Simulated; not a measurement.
# Nd2Pd4, r2SCAN with spin-orbit coupling: a self-consistent calculation at fixed positions

Program: an electronic-structure code (development build), plane waves with its own PAW datasets. The cell is a known structure type with other elements put in, then strained and with its atoms displaced. It was generated, and needn't be a real material.

## Input

Lengths are in Å, energies in eV and positions fractional. Keys for the starting density, mixing and convergence are left out.

```yaml
crystal:
  lattice:
    - [-0.060597, 3.893999, 3.808893]
    - [3.730448, -0.059464, 3.80776]
    - [3.797941, 3.96036, -0.126957]
  atoms:
    - { symbol: Nd, position: [0.003873, 0.921888, 0.006086], spin: 3, spin_axis: [-0.01112, 0.71483, 0.69921] }
    - { symbol: Nd, position: [0.24941, 0.224015, 0.239294], spin: 3, spin_axis: [-0.01112, 0.71483, 0.69921] }
    - { symbol: Pd, position: [0.627723, 0.599452, 0.631872], spin: 1, spin_axis: [-0.01112, 0.71483, 0.69921] }
    - { symbol: Pd, position: [0.117086, 0.623362, 0.644066], spin: 1, spin_axis: [-0.01112, 0.71483, 0.69921] }
    - { symbol: Pd, position: [0.637166, 0.596014, 0.119484], spin: 1, spin_axis: [-0.01112, 0.71483, 0.69921] }
    - { symbol: Pd, position: [0.566805, 0.140004, 0.656295], spin: 1, spin_axis: [-0.01112, 0.71483, 0.69921] }
kpoints:
  mp_grid: { grid: [4, 4, 4], shift: [0.0, 0.5, 0.5] }
magnetization:
  noncollinear: true
  spin_orbit: true
scf:
  occupations: { method: fermi_dirac }
hamiltonian:
  pseudopotentials: { kind: paw_fr }
  xc: r2scan
basis:
  ecutwfc: 500
```

## Result

- Free energy: -42576.9442 eV per cell, -7096.1574 eV per atom (its zero depends on the PAW datasets)
- Energy extrapolated to zero smearing: -42576.8416 eV per cell
- Valence electrons: 100
- k-points at the start of the run: 64
- Spin: spinor wavefunctions
- Total spin moment of the cell: about (-0.1, 5.1, 5.0) μB

Electrons near each atom are the smooth valence density's integral over a sphere (radii in Å: Nd 1.40, Pd 1.40). The spheres may overlap, only waves up to 11 Å⁻¹ are summed, and the values aren't ionic charges. The spin moments are the program's own, under a smooth weight round each atom that overlaps its neighbours', so an atom can show some of a neighbour's spin and they needn't add up to the total.

| Atom | Electrons | Spin moment (x, y, z), μB |
|---|---|---|
| Nd 1 | 11.65 | -0.04, 2.25, 2.21 |
| Nd 2 | 11.62 | -0.04, 2.27, 2.22 |
| Pd 3 | 17.44 | 0.00, -0.01, -0.01 |
| Pd 4 | 17.47 | 0.00, -0.01, -0.01 |
| Pd 5 | 17.42 | 0.00, -0.01, -0.01 |
| Pd 6 | 17.44 | 0.00, -0.01, -0.01 |

Long-wave Fourier components of the smooth valence density, as its integral over the cell times exp(-iG·r), in electrons:

| h k l | d, Å | Re | Im |
|---|---|---|---|
| 0 0 1 | 4.572 | -6.21 | 14.8 |
| 1 0 0 | 4.472 | -12.7 | 8.08 |
| 0 1 0 | 4.464 | -15.2 | 11.0 |
| 1 1 1 | 4.376 | -13.6 | -8.00 |
| 1 0 1 | 3.955 | 3.08 | -1.01 |
| 1 1 0 | 3.869 | -1.92 | 2.11 |
| 0 1 1 | 3.793 | 0.44 | 1.05 |
| 0 1 -1 | 2.811 | 11.0 | 4.50 |
| 1 0 -1 | 2.755 | 10.2 | 5.14 |
| 1 1 2 | 2.739 | 10.8 | -1.80 |
| 1 -1 0 | 2.736 | 11.3 | -13.7 |
| 2 1 1 | 2.722 | 9.89 | 8.13 |
| 1 2 1 | 2.664 | 8.27 | 6.87 |
| 1 0 2 | 2.401 | 17.2 | 18.0 |

This state isn't known to be the ground state. An open f shell has many self-consistent states, and a run often ends in a higher one.
